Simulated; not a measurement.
# Tm2Cd2Ag6, PBE +U: a self-consistent calculation at fixed positions

Program: an electronic-structure code (development build), plane waves with its own PAW datasets. The cell is a known structure type with other elements put in, at an estimated volume. It was generated, and needn't be a real material.

## Input

Lengths are in Å, energies in eV and positions fractional. Keys for the starting density, mixing and convergence are left out.

```yaml
crystal:
  lattice:
    - [9.31006664, 0.0, 0.0]
    - [0.0, 4.65503332, 0.0]
    - [0.0, 0.0, 4.65503332]
  atoms:
    - { symbol: Tm, position: [0.0, 0.0, 0.0], spin: 2.0 }
    - { symbol: Tm, position: [0.5, 0.0, 0.0], spin: 2.0 }
    - { symbol: Cd, position: [0.25, 0.5, 0.5] }
    - { symbol: Cd, position: [0.75, 0.5, 0.5] }
    - { symbol: Ag, position: [0.0, 0.5, 0.5] }
    - { symbol: Ag, position: [0.5, 0.5, 0.5] }
    - { symbol: Ag, position: [0.25, 0.0, 0.5] }
    - { symbol: Ag, position: [0.75, 0.0, 0.5] }
    - { symbol: Ag, position: [0.25, 0.5, 0.0] }
    - { symbol: Ag, position: [0.75, 0.5, 0.0] }
kpoints:
  mp_grid: { grid: [2, 4, 4], shift: [0.5, 0.0, 0.0] }
magnetization:
  spin_polarized: true
scf:
  occupations: { method: gaussian, width: 0.0396 }
hamiltonian:
  pseudopotentials: { kind: paw }
  xc: pbe
  hubbard:
    projectors: all-electron-ortho-atomic
    sites: [{ species: Tm, l: f, u_eff: 6.65 }]
basis:
  ecutwfc: 420
```

## Result

- Free energy: -87867.2374 eV per cell, -8786.7237 eV per atom (its zero depends on the PAW datasets)
- Energy extrapolated to zero smearing: -87867.2326 eV per cell
- Valence electrons: 200
- k-points at the start of the run: 16 (the crystal's symmetry wasn't imposed)
- Spin: collinear
- Total spin moment of the cell: about 2.6 μB

Electrons near each atom are the smooth valence density's integral over a sphere (radii in Å: Tm 1.40, Cd 1.40, Ag 1.40). The spheres may overlap, only waves up to 11 Å⁻¹ are summed, and the values aren't ionic charges. The spin moments are the program's own, from other spheres that don't overlap.

| Atom | Electrons | Spin moment, μB |
|---|---|---|
| Tm 1 | 20.87 | 1.04 |
| Tm 2 | 20.87 | 1.04 |
| Cd 3 | 19.91 | 0.01 |
| Cd 4 | 19.91 | 0.01 |
| Ag 5 | 18.36 | 0.01 |
| Ag 6 | 18.36 | 0.01 |
| Ag 7 | 18.37 | 0.01 |
| Ag 8 | 18.37 | 0.01 |
| Ag 9 | 18.37 | 0.01 |
| Ag 10 | 18.37 | 0.01 |

Long-wave Fourier components of the smooth valence density, as its integral over the cell times exp(-iG·r), in electrons:

| h k l | d, Å | Re | Im |
|---|---|---|---|
| 0 0 1 | 4.655 | -26.8 | 0.00 |
| 0 1 0 | 4.655 | -26.8 | 0.00 |
| 2 0 0 | 4.655 | -26.8 | 0.00 |
| 0 1 1 | 3.292 | 34.9 | 0.00 |
| 0 1 -1 | 3.292 | 34.9 | 0.00 |
| 2 0 1 | 3.292 | 34.9 | 0.00 |
| 2 0 -1 | 3.292 | 34.9 | 0.00 |
| 2 1 0 | 3.292 | 34.9 | 0.00 |
| 2 -1 0 | 3.292 | 34.9 | 0.00 |
| 2 1 1 | 2.688 | 74.3 | 0.00 |
| 2 1 -1 | 2.688 | 74.3 | 0.00 |
| 2 -1 1 | 2.688 | 74.3 | 0.00 |
| 2 -1 -1 | 2.688 | 74.3 | 0.00 |
| 0 0 2 | 2.328 | 109 | 0.00 |

This state isn't known to be the ground state. An open f shell has many self-consistent states, and a run often ends in a higher one.
